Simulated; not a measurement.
# Se4Ga2Cd, ωPBEh: a self-consistent calculation at fixed positions

Program: an electronic-structure code (development build), plane waves with its own PAW datasets. The cell is strained, with displaced atoms. It was generated, and needn't be a real material.

## Input

Lengths are in Å, energies in eV and positions fractional. Keys for the starting density, mixing and convergence are left out.

```yaml
crystal:
  lattice:
    - [-0.112668, 5.687532, 0.083269]
    - [5.959825, -0.112668, -0.037231]
    - [2.958359, 2.709644, -5.538554]
  atoms:
    - { symbol: Se, position: [0.452692, 0.373498, 0.684431] }
    - { symbol: Se, position: [0.582458, 0.147879, 0.306998] }
    - { symbol: Se, position: [0.893876, 0.892828, 0.721499] }
    - { symbol: Se, position: [0.109605, 0.574009, 0.277129] }
    - { symbol: Ga, position: [0.720202, 0.232473, 0.526506] }
    - { symbol: Ga, position: [0.495947, 0.490178, 0.011062] }
    - { symbol: Cd, position: [0.984692, 0.009431, 0.018215] }
kpoints:
  mp_grid: { grid: [2, 2, 2], shift: [0, 0, 0] }
magnetization:
  spin_polarized: false
scf:
  occupations: { method: fermi_dirac }
hamiltonian:
  pseudopotentials: { kind: paw }
  xc: wpbeh
basis:
  ecutwfc: 420
```

## Result

The hybrid ran on the mesh above. Its free energy and density were then corrected to a 4×4×3 mesh, by adding the change that a PBE run showed between the two meshes.

- Free energy: -37705.4331 eV per cell, -5386.4904 eV per atom (its zero depends on the PAW datasets)
- Valence electrons: 110
- k-points at the start of the run: 8
- Spin: not polarised

Electrons near each atom are the smooth valence density's integral over a sphere (radii in Å: Se 1.40, Ga 1.40, Cd 1.40). The spheres may overlap, only waves up to 11 Å⁻¹ are summed, and the values aren't ionic charges.

| Atom | Electrons |
|---|---|
| Se 1 | 15.42 |
| Se 2 | 15.25 |
| Se 3 | 15.03 |
| Se 4 | 15.04 |
| Ga 5 | 13.07 |
| Ga 6 | 11.85 |
| Cd 7 | 18.61 |

Long-wave Fourier components of the smooth valence density, as its integral over the cell times exp(-iG·r), in electrons:

| h k l | d, Å | Re | Im |
|---|---|---|---|
| 0 0 1 | 5.560 | 1.85 | -1.21 |
| 0 1 1 | 5.276 | 3.87 | 19.8 |
| 0 1 0 | 5.225 | 4.24 | -18.9 |
| 1 0 0 | 5.119 | 0.15 | 14.8 |
| 1 0 1 | 5.003 | 4.99 | -12.3 |
| 1 -1 0 | 4.193 | 15.5 | -7.28 |
| 1 1 1 | 4.035 | 14.9 | -0.72 |
| 1 -1 -1 | 3.395 | 28.9 | -32.5 |
| 1 -1 1 | 3.302 | 35.9 | 44.0 |
| 1 1 0 | 3.284 | 34.5 | 47.6 |
| 1 1 2 | 3.247 | 32.5 | -46.6 |
| 0 1 2 | 3.163 | 4.36 | -7.33 |
| 1 0 -1 | 3.145 | 17.9 | -6.58 |
| 0 1 -1 | 3.131 | 6.09 | 7.59 |

This state isn't known to be the ground state.
